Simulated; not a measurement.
# Si4C4, B3LYP: a self-consistent calculation at fixed positions

Program: an electronic-structure code (development build), plane waves with its own PAW datasets. The cell is strained, with displaced atoms. It was generated, and needn't be a real material.

## Input

Lengths are in Å, energies in eV and positions fractional. Keys for the starting density, mixing and convergence are left out.

```yaml
crystal:
  lattice:
    - [4.686389, 2.695944, 0.119063]
    - [-1.580906, 2.728466, -0.00874]
    - [0.104868, 0.043984, 5.121217]
  atoms:
    - { symbol: Si, position: [0.317551, 0.041997, 0.011903] }
    - { symbol: Si, position: [0.809174, 0.53765, 0.001146] }
    - { symbol: Si, position: [0.146319, 0.471319, 0.472817] }
    - { symbol: Si, position: [0.665578, 0.011879, 0.507736] }
    - { symbol: C, position: [0.341601, 0.967724, 0.38593] }
    - { symbol: C, position: [0.826003, 0.471409, 0.385937] }
    - { symbol: C, position: [0.167082, 0.509989, 0.896155] }
    - { symbol: C, position: [0.657188, 0.969122, 0.90344] }
kpoints:
  mp_grid: { grid: [2, 4, 3], shift: [0, 0, 0] }
magnetization:
  spin_polarized: false
scf:
  occupations: { method: gaussian, width: 0.2598 }
hamiltonian:
  pseudopotentials: { kind: paw }
  xc: b3lyp
basis:
  ecutwfc: 420
```

## Result

The hybrid ran on the mesh above. Its free energy and density were then corrected to a 4×6×4 mesh, by adding the change that a BLYP run showed between the two meshes.

- Free energy: -3567.9240 eV per cell, -445.9905 eV per atom (its zero depends on the PAW datasets)
- Valence electrons: 32
- k-points at the start of the run: 14
- Spin: not polarised

Electrons near each atom are the smooth valence density's integral over a sphere (radii in Å: Si 1.40, C 1.06). The spheres may overlap, only waves up to 11 Å⁻¹ are summed, and the values aren't ionic charges.

| Atom | Electrons |
|---|---|
| Si 1 | 4.45 |
| Si 2 | 4.43 |
| Si 3 | 4.19 |
| Si 4 | 4.31 |
| C 5 | 4.18 |
| C 6 | 4.30 |
| C 7 | 4.10 |
| C 8 | 4.28 |

Long-wave Fourier components of the smooth valence density, as its integral over the cell times exp(-iG·r), in electrons:

| h k l | d, Å | Re | Im |
|---|---|---|---|
| 1 0 0 | 5.403 | -0.36 | 0.25 |
| 0 0 1 | 5.117 | 0.45 | -0.94 |
| 1 0 1 | 3.800 | -0.34 | -0.23 |
| 1 0 -1 | 3.636 | -0.08 | -0.19 |
| 0 1 0 | 3.153 | -0.03 | 0.43 |
| 1 -1 0 | 2.727 | -6.26 | 0.42 |
| 1 1 0 | 2.720 | -6.03 | -0.74 |
| 2 0 0 | 2.701 | -5.97 | -0.37 |
| 0 1 -1 | 2.691 | 0.44 | 0.58 |
| 0 1 1 | 2.678 | -0.29 | 0.65 |
| 0 0 2 | 2.559 | 4.30 | 8.31 |
| 1 -1 1 | 2.434 | -3.18 | 4.01 |
| 2 0 1 | 2.433 | 4.04 | -3.54 |
| 1 1 1 | 2.419 | -5.14 | 3.41 |

This state isn't known to be the ground state.
